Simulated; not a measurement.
# LuBi2O4Br, a composed functional: a self-consistent calculation at fixed positions

Program: an electronic-structure code (development build), plane waves with its own PAW datasets. The cell matches entry 1526531 of the Crystallography Open Database, at 1.029 times its volume per atom.

## Input

Lengths are in Å, energies in eV and positions fractional. Keys for the starting density, mixing and convergence are left out.

```yaml
crystal:
  lattice:
    - [3.87756, 0.0, 0.0]
    - [0.0, 3.87756, 0.0]
    - [0.0, 0.0, 9.207288]
  atoms:
    - { symbol: Lu, position: [0.0, 0.0, 0.0] }
    - { symbol: Bi, position: [0.5, 0.5, 0.7293] }
    - { symbol: Bi, position: [0.5, 0.5, 0.2707] }
    - { symbol: O, position: [0.5, 0.0, 0.854] }
    - { symbol: O, position: [0.0, 0.5, 0.854] }
    - { symbol: O, position: [0.5, 0.0, 0.146] }
    - { symbol: O, position: [0.0, 0.5, 0.146] }
    - { symbol: Br, position: [0.0, 0.0, 0.5] }
kpoints:
  mp_grid: { grid: [5, 5, 2], shift: [0.0, 0.0, 0.5] }
magnetization:
  spin_polarized: false
scf:
  occupations: { method: fermi_dirac }
  lower_state_search: "off"
hamiltonian:
  pseudopotentials: { kind: paw }
  xc: { exchange: r2scan, correlation: pbe }
basis:
  ecutwfc: 500
```

## Result

- Free energy: -44633.9939 eV per cell, -5579.2492 eV per atom (its zero depends on the PAW datasets)
- Energy extrapolated to zero smearing: -44633.9939 eV per cell
- Valence electrons: 86
- k-points at the start of the run: 6
- Spin: not polarised

Electrons near each atom are the smooth valence density's integral over a sphere (radii in Å: Lu 1.40, Bi 1.40, O 0.95, Br 1.40). The spheres may overlap, only waves up to 11 Å⁻¹ are summed, and the values aren't ionic charges.

| Atom | Electrons |
|---|---|
| Lu 1 | 22.86 |
| Bi 2 | 12.66 |
| Bi 3 | 12.66 |
| O 4 | 5.74 |
| O 5 | 5.74 |
| O 6 | 5.74 |
| O 7 | 5.74 |
| Br 8 | 6.13 |

Long-wave Fourier components of the smooth valence density, as its integral over the cell times exp(-iG·r), in electrons:

| h k l | d, Å | Re | Im |
|---|---|---|---|
| 0 0 1 | 9.207 | 28.0 | 0.00 |
| 0 0 2 | 4.604 | -1.07 | 0.00 |
| 0 1 0 | 3.878 | 4.22 | 0.00 |
| 1 0 0 | 3.878 | 4.22 | 0.00 |
| 0 1 1 | 3.574 | 17.5 | 0.00 |
| 0 1 -1 | 3.574 | 17.5 | 0.00 |
| 1 0 1 | 3.574 | 17.5 | 0.00 |
| 1 0 -1 | 3.574 | 17.5 | 0.00 |
| 0 0 3 | 3.069 | 3.47 | 0.00 |
| 0 1 2 | 2.966 | 34.9 | 0.00 |
| 0 1 -2 | 2.966 | 34.9 | 0.00 |
| 1 0 2 | 2.966 | 34.9 | 0.00 |
| 1 0 -2 | 2.966 | 34.9 | 0.00 |
| 1 1 0 | 2.742 | 15.7 | 0.00 |

This state isn't known to be the ground state.
